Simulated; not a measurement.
# Mo2Zn2O8, r2SCAN: a self-consistent calculation at fixed positions

Program: an electronic-structure code (development build), plane waves with its own PAW datasets. The cell is strained, with displaced atoms. It was generated, and needn't be a real material.

## Input

Lengths are in Å, energies in eV and positions fractional. Keys for the starting density, mixing and convergence are left out.

```yaml
crystal:
  lattice:
    - [4.764687, 0.085239, 0.00084]
    - [0.104109, 6.000878, -0.088011]
    - [-0.026082, -0.075577, 4.989747]
  atoms:
    - { symbol: Mo, position: [0.004339, 0.820652, 0.235612] }
    - { symbol: Mo, position: [0.999148, 0.173809, 0.741831] }
    - { symbol: Zn, position: [0.500966, 0.68279, 0.737042] }
    - { symbol: Zn, position: [0.533835, 0.302598, 0.264684] }
    - { symbol: O, position: [0.27085, 0.612647, 0.397232] }
    - { symbol: O, position: [0.767372, 0.622994, 0.106766] }
    - { symbol: O, position: [0.737881, 0.368906, 0.556154] }
    - { symbol: O, position: [0.236007, 0.4097, 0.900405] }
    - { symbol: O, position: [0.793686, 0.875338, 0.563154] }
    - { symbol: O, position: [0.232136, 0.897796, 0.938949] }
    - { symbol: O, position: [0.211579, 0.10037, 0.429761] }
    - { symbol: O, position: [0.78118, 0.126102, 0.05148] }
kpoints:
  mp_grid: { grid: [4, 3, 4], shift: [0.0, 0.5, 0.0] }
magnetization:
  spin_polarized: false
scf:
  occupations: { method: fermi_dirac, width: 0.0445 }
  lower_state_search: "off"
hamiltonian:
  pseudopotentials: { kind: paw }
  xc: r2scan
basis:
  ecutwfc: 500
```

## Result

- Free energy: -21135.7710 eV per cell, -1761.3142 eV per atom (its zero depends on the PAW datasets)
- Energy extrapolated to zero smearing: -21135.7710 eV per cell
- Valence electrons: 100
- k-points at the start of the run: 26
- Spin: not polarised

Electrons near each atom are the smooth valence density's integral over a sphere (radii in Å: Mo 1.40, Zn 1.40, O 0.95). The spheres may overlap, only waves up to 11 Å⁻¹ are summed, and the values aren't ionic charges.

| Atom | Electrons |
|---|---|
| Mo 1 | 13.37 |
| Mo 2 | 13.05 |
| Zn 3 | 11.25 |
| Zn 4 | 11.81 |
| O 5 | 5.64 |
| O 6 | 5.70 |
| O 7 | 5.73 |
| O 8 | 5.56 |
| O 9 | 5.72 |
| O 10 | 5.74 |
| O 11 | 5.73 |
| O 12 | 5.77 |

Long-wave Fourier components of the smooth valence density, as the integral over the cell of the density times exp(-iG·r), in electrons:

| h k l | d, Å | Re | Im |
|---|---|---|---|
| 0 1 0 | 5.996 | 2.48 | 0.27 |
| 0 0 1 | 4.988 | -1.93 | -1.45 |
| 1 0 0 | 4.762 | 5.31 | 1.79 |
| 0 1 -1 | 3.892 | -0.34 | 1.07 |
| 1 1 0 | 3.795 | 20.8 | -0.58 |
| 0 1 1 | 3.780 | 1.96 | 1.85 |
| 1 -1 0 | 3.667 | 14.4 | -0.86 |
| 1 0 -1 | 3.452 | 0.29 | -0.96 |
| 1 0 1 | 3.437 | 4.88 | -1.19 |
| 1 1 -1 | 3.053 | -27.3 | 2.48 |
| 0 2 0 | 2.998 | -16.3 | -1.74 |
| 1 1 1 | 2.988 | 23.9 | 0.00 |
| 1 -1 1 | 2.976 | -32.4 | 3.03 |
| 1 -1 -1 | 2.934 | 26.4 | -2.51 |

This state isn't known to be the ground state.
